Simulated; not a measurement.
# PtSi, r2SCAN: a self-consistent calculation at fixed positions

Program: an electronic-structure code (development build), plane waves with its own PAW datasets. The system is an isolated atom, molecule or cluster in a periodic box.

## Input

Lengths are in Å, energies in eV and positions fractional. Keys for the starting density, mixing and convergence are left out.

```yaml
crystal:
  lattice:
    - [12.978852, 0.0, 0.0]
    - [0.0, 10.524401, 0.0]
    - [0.0, 0.0, 11.268049]
  atoms:
    - { symbol: Pt, position: [0.008256, 0.061965, 0.844163] }
    - { symbol: Si, position: [0.861434, 0.952492, 0.83535] }
kpoints:
  mp_grid: { grid: [1, 1, 1], shift: [0.0, 0.0, 0.0] }
magnetization:
  spin_polarized: false
scf:
  occupations: { method: fermi_dirac }
  lower_state_search: "off"
hamiltonian:
  pseudopotentials: { kind: paw }
  xc: r2scan
basis:
  ecutwfc: 500
```

## Result

- Free energy: -13170.8219 eV per cell, -6585.4109 eV per atom (its zero depends on the PAW datasets)
- Energy extrapolated to zero smearing: -13170.8213 eV per cell
- Valence electrons: 22
- k-points at the start of the run: 1
- Spin: not polarised

Electrons near each atom are the smooth valence density's integral over a sphere (radii in Å: Pt 1.40, Si 1.40). The spheres may overlap, only waves up to 11 Å⁻¹ are summed, and the values aren't ionic charges.

| Atom | Electrons |
|---|---|
| Pt 1 | 16.85 |
| Si 2 | 2.95 |

Long-wave Fourier components of the smooth valence density, as its integral over the cell times exp(-iG·r), in electrons:

| h k l | d, Å | Re | Im |
|---|---|---|---|
| 1 0 0 | 12.979 | 19.9 | 1.85 |
| 0 0 1 | 11.268 | 11.5 | 17.5 |
| 0 1 0 | 10.524 | 19.3 | -5.54 |
| 1 0 1 | 8.509 | 9.05 | 16.7 |
| 1 0 -1 | 8.509 | 11.9 | -15.0 |
| 1 1 0 | 8.175 | 16.7 | -4.25 |
| 1 -1 0 | 8.175 | 18.5 | 7.32 |
| 0 1 1 | 7.691 | 14.5 | 12.3 |
| 0 1 -1 | 7.691 | 5.71 | -18.4 |
| 1 1 1 | 6.617 | 12.2 | 10.8 |
| 1 1 -1 | 6.617 | 5.41 | -15.7 |
| 1 -1 1 | 6.617 | 3.92 | 18.5 |
| 1 -1 -1 | 6.617 | 15.5 | -10.9 |
| 2 0 0 | 6.489 | 15.7 | 1.25 |

This state isn't known to be the ground state.
